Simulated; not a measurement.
# AgHg2Ti, a composed functional: a self-consistent calculation at fixed positions

Program: an electronic-structure code (development build), plane waves with its own PAW datasets. The cell is strained, with displaced atoms. It was generated, and needn't be a real material.

## Input

Lengths are in Å, energies in eV and positions fractional. Keys for the starting density, mixing and convergence are left out.

```yaml
crystal:
  lattice:
    - [4.060096, -0.015035, 0.036594]
    - [-0.015035, 4.008962, 0.005385]
    - [0.035801, 0.005268, 3.919797]
  atoms:
    - { symbol: Ag, position: [0.984888, 0.009485, 0.036826] }
    - { symbol: Hg, position: [0.985486, 0.513866, 0.517909] }
    - { symbol: Hg, position: [0.524831, 0.971726, 0.523905] }
    - { symbol: Ti, position: [0.516542, 0.497281, 0.950561] }
kpoints:
  mp_grid: { grid: [3, 3, 3], shift: [0, 0, 0] }
magnetization:
  spin_polarized: false
scf:
  occupations: { method: fermi_dirac }
hamiltonian:
  pseudopotentials: { kind: paw }
  xc:
    exchange: pbe
    correlation: pbe
    exx: [{ coeff: 0.364, omega: 0.51 }, { coeff: 0.094 }]
basis:
  ecutwfc: 420
```

## Result

The hybrid ran on the mesh above. Its free energy and density were then corrected to a 5×5×5 mesh, by adding the change that a PBE run showed between the two meshes.

- Free energy: -37725.7820 eV per cell, -9431.4455 eV per atom (its zero depends on the PAW datasets)
- Valence electrons: 71
- k-points at the start of the run: 14
- Spin: not polarised

Electrons near each atom are the smooth valence density's integral over a sphere (radii in Å: Ag 1.40, Hg 1.40, Ti 1.40). The spheres may overlap, only waves up to 11 Å⁻¹ are summed, and the values aren't ionic charges.

| Atom | Electrons |
|---|---|
| Ag 1 | 18.45 |
| Hg 2 | 19.04 |
| Hg 3 | 19.06 |
| Ti 4 | 11.00 |

Long-wave Fourier components of the smooth valence density, as its integral over the cell times exp(-iG·r), in electrons:

| h k l | d, Å | Re | Im |
|---|---|---|---|
| 1 0 0 | 4.059 | 6.28 | 6.12 |
| 0 1 0 | 4.009 | 5.96 | 2.95 |
| 0 0 1 | 3.919 | -7.02 | 3.23 |
| 1 -1 0 | 2.863 | -4.23 | 2.85 |
| 1 0 1 | 2.846 | 4.78 | -6.41 |
| 1 1 0 | 2.842 | -4.85 | -0.50 |
| 0 1 1 | 2.806 | 4.89 | -8.32 |
| 0 1 -1 | 2.799 | 5.99 | 0.56 |
| 1 0 -1 | 2.794 | 5.42 | 4.19 |
| 1 -1 1 | 2.324 | 33.6 | -3.54 |
| 1 1 1 | 2.317 | 34.3 | -2.96 |
| 1 -1 -1 | 2.300 | 32.6 | 2.41 |
| 1 1 -1 | 2.285 | 33.1 | 3.17 |
| 2 0 0 | 2.030 | 28.5 | -0.39 |

This state isn't known to be the ground state.
